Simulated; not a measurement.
# Pb2Tl4Hf2Se8, LDA: a self-consistent calculation at fixed positions

Program: an electronic-structure code (development build), plane waves with its own PAW datasets. The cell is a slab in vacuum. It was generated, and needn't be a real material.

## Input

Lengths are in Å, energies in eV and positions fractional. Keys for the starting density, mixing and convergence are left out.

```yaml
crystal:
  lattice:
    - [9.084782, 0.0, 0.0]
    - [1.890114, 6.794615, 0.0]
    - [0.0, 0.0, 20.77779853]
  atoms:
    - { symbol: Pb, position: [0.814602, 0.79975, 0.42815251] }
    - { symbol: Pb, position: [0.934316, 0.232136, 0.34913082] }
    - { symbol: Tl, position: [0.322578, 0.814282, 0.4417767] }
    - { symbol: Tl, position: [0.095253, 0.913503, 0.60972893] }
    - { symbol: Tl, position: [0.476214, 0.211278, 0.33958113] }
    - { symbol: Tl, position: [0.19705, 0.403801, 0.52690722] }
    - { symbol: Hf, position: [0.589349, 0.919171, 0.62109394] }
    - { symbol: Hf, position: [0.689623, 0.379594, 0.53228117] }
    - { symbol: Se, position: [0.748481, 0.183731, 0.62687962] }
    - { symbol: Se, position: [0.446377, 0.650991, 0.57275273] }
    - { symbol: Se, position: [0.554329, 0.108867, 0.50786528] }
    - { symbol: Se, position: [0.8323, 0.671748, 0.56947735] }
    - { symbol: Se, position: [0.14113, 0.544872, 0.3785099] }
    - { symbol: Se, position: [0.341254, 0.159354, 0.66041887] }
    - { symbol: Se, position: [0.669029, 0.496172, 0.41027763] }
    - { symbol: Se, position: [0.979349, 0.130051, 0.49263309] }
kpoints:
  mp_grid: { grid: [2, 3, 1], shift: [0.0, 0.5, 0.0] }
magnetization:
  spin_polarized: false
scf:
  occupations: { method: fermi_dirac }
hamiltonian:
  pseudopotentials: { kind: paw }
  xc: lda
basis:
  ecutwfc: 420
```

## Result

- Free energy: -141816.1775 eV per cell, -8863.5111 eV per atom (its zero depends on the PAW datasets)
- Energy extrapolated to zero smearing: -141816.1253 eV per cell
- Valence electrons: 260
- k-points at the start of the run: 4
- Spin: not polarised

Electrons near each atom are the smooth valence density's integral over a sphere (radii in Å: Pb 1.40, Tl 1.40, Hf 1.40, Se 1.40). The spheres may overlap, only waves up to 11 Å⁻¹ are summed, and the values aren't ionic charges.

| Atom | Electrons |
|---|---|
| Pb 1 | 11.85 |
| Pb 2 | 11.83 |
| Tl 3 | 11.14 |
| Tl 4 | 11.15 |
| Tl 5 | 11.09 |
| Tl 6 | 11.15 |
| Hf 7 | 23.90 |
| Hf 8 | 24.05 |
| Se 9 | 15.20 |
| Se 10 | 15.03 |
| Se 11 | 15.06 |
| Se 12 | 15.02 |
| Se 13 | 14.78 |
| Se 14 | 14.92 |
| Se 15 | 15.02 |
| Se 16 | 14.91 |

Long-wave Fourier components of the smooth valence density, as its integral over the cell times exp(-iG·r), in electrons:

| h k l | d, Å | Re | Im |
|---|---|---|---|
| 0 0 1 | 20.778 | -210 | 19.9 |
| 0 0 2 | 10.389 | 96.1 | -33.0 |
| 1 0 0 | 8.752 | -28.5 | 41.1 |
| 1 0 1 | 8.066 | 13.2 | -62.2 |
| 1 0 -1 | 8.066 | 29.3 | -15.4 |
| 0 0 3 | 6.926 | 7.53 | 34.9 |
| 0 1 0 | 6.795 | 6.77 | -23.7 |
| 1 0 2 | 6.694 | 10.4 | 62.5 |
| 1 0 -2 | 6.694 | -21.6 | -2.01 |
| 0 1 1 | 6.458 | -4.18 | 43.7 |
| 0 1 -1 | 6.458 | 5.78 | -17.5 |
| 1 1 0 | 6.238 | 1.46 | -0.99 |
| 1 1 1 | 5.974 | -6.38 | -6.06 |
| 1 1 -1 | 5.974 | -10.0 | 15.3 |

This state isn't known to be the ground state.
